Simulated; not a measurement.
# GaNiF6, r2SCAN: a self-consistent calculation at fixed positions

Program: an electronic-structure code (development build), plane waves with its own PAW datasets. The cell is a known structure type with other elements put in, then strained and with its atoms displaced. It was generated, and needn't be a real material.

## Input

Lengths are in Å, energies in eV and positions fractional. Keys for the starting density, mixing and convergence are left out.

```yaml
crystal:
  lattice:
    - [2.438879, 4.251952, 0.004153]
    - [-2.460479, 4.264423, -0.021974]
    - [0.030602, -2.848004, 4.368094]
  atoms:
    - { symbol: Ga, position: [0.454427, 0.534007, 0.491732] }
    - { symbol: Ni, position: [0.952571, 0.036789, 0.002655] }
    - { symbol: F, position: [0.240611, 0.598592, 0.738029] }
    - { symbol: F, position: [0.913551, 0.200968, 0.77701] }
    - { symbol: F, position: [0.608361, 0.911504, 0.76893] }
    - { symbol: F, position: [0.7559, 0.408907, 0.237348] }
    - { symbol: F, position: [0.127015, 0.749756, 0.216664] }
    - { symbol: F, position: [0.385465, 0.085841, 0.192555] }
kpoints:
  mp_grid: { grid: [5, 5, 4], shift: [0.0, 0.5, 0.0] }
magnetization:
  spin_polarized: false
scf:
  occupations: { method: fermi_dirac }
  lower_state_search: "off"
hamiltonian:
  pseudopotentials: { kind: paw }
  xc: r2scan
basis:
  ecutwfc: 500
```

## Result

- Free energy: -14493.2185 eV per cell, -1811.6523 eV per atom (its zero depends on the PAW datasets)
- Energy extrapolated to zero smearing: -14493.1464 eV per cell
- Valence electrons: 73
- k-points at the start of the run: 51
- Spin: not polarised

Electrons near each atom are the smooth valence density's integral over a sphere (radii in Å: Ga 1.40, Ni 1.38, F 0.96). The spheres may overlap, only waves up to 11 Å⁻¹ are summed, and the values aren't ionic charges.

| Atom | Electrons |
|---|---|
| Ga 1 | 12.48 |
| Ni 2 | 19.74 |
| F 3 | 6.73 |
| F 4 | 6.82 |
| F 5 | 6.78 |
| F 6 | 6.78 |
| F 7 | 6.80 |
| F 8 | 6.70 |

Long-wave Fourier components of the smooth valence density, as its integral over the cell times exp(-iG·r), in electrons:

| h k l | d, Å | Re | Im |
|---|---|---|---|
| 0 0 1 | 4.362 | 10.2 | -0.40 |
| 1 1 -1 | 4.054 | 7.70 | 0.08 |
| 1 0 0 | 4.040 | 5.23 | 0.05 |
| 0 1 0 | 4.034 | 6.80 | -0.64 |
| 0 1 -1 | 3.586 | 27.0 | -8.67 |
| 1 1 0 | 3.562 | 26.8 | 1.52 |
| 1 0 -1 | 3.545 | 25.0 | 5.58 |
| 1 1 -2 | 2.599 | 15.3 | -0.05 |
| 1 0 1 | 2.599 | 17.0 | 6.44 |
| 0 1 1 | 2.580 | 21.2 | -3.35 |
| 1 2 -1 | 2.462 | 1.35 | -3.85 |
| 2 1 -1 | 2.451 | 9.73 | 7.56 |
| 1 -1 0 | 2.450 | 4.01 | 11.0 |
| 0 1 -2 | 2.241 | 2.18 | -0.69 |

This state isn't known to be the ground state.
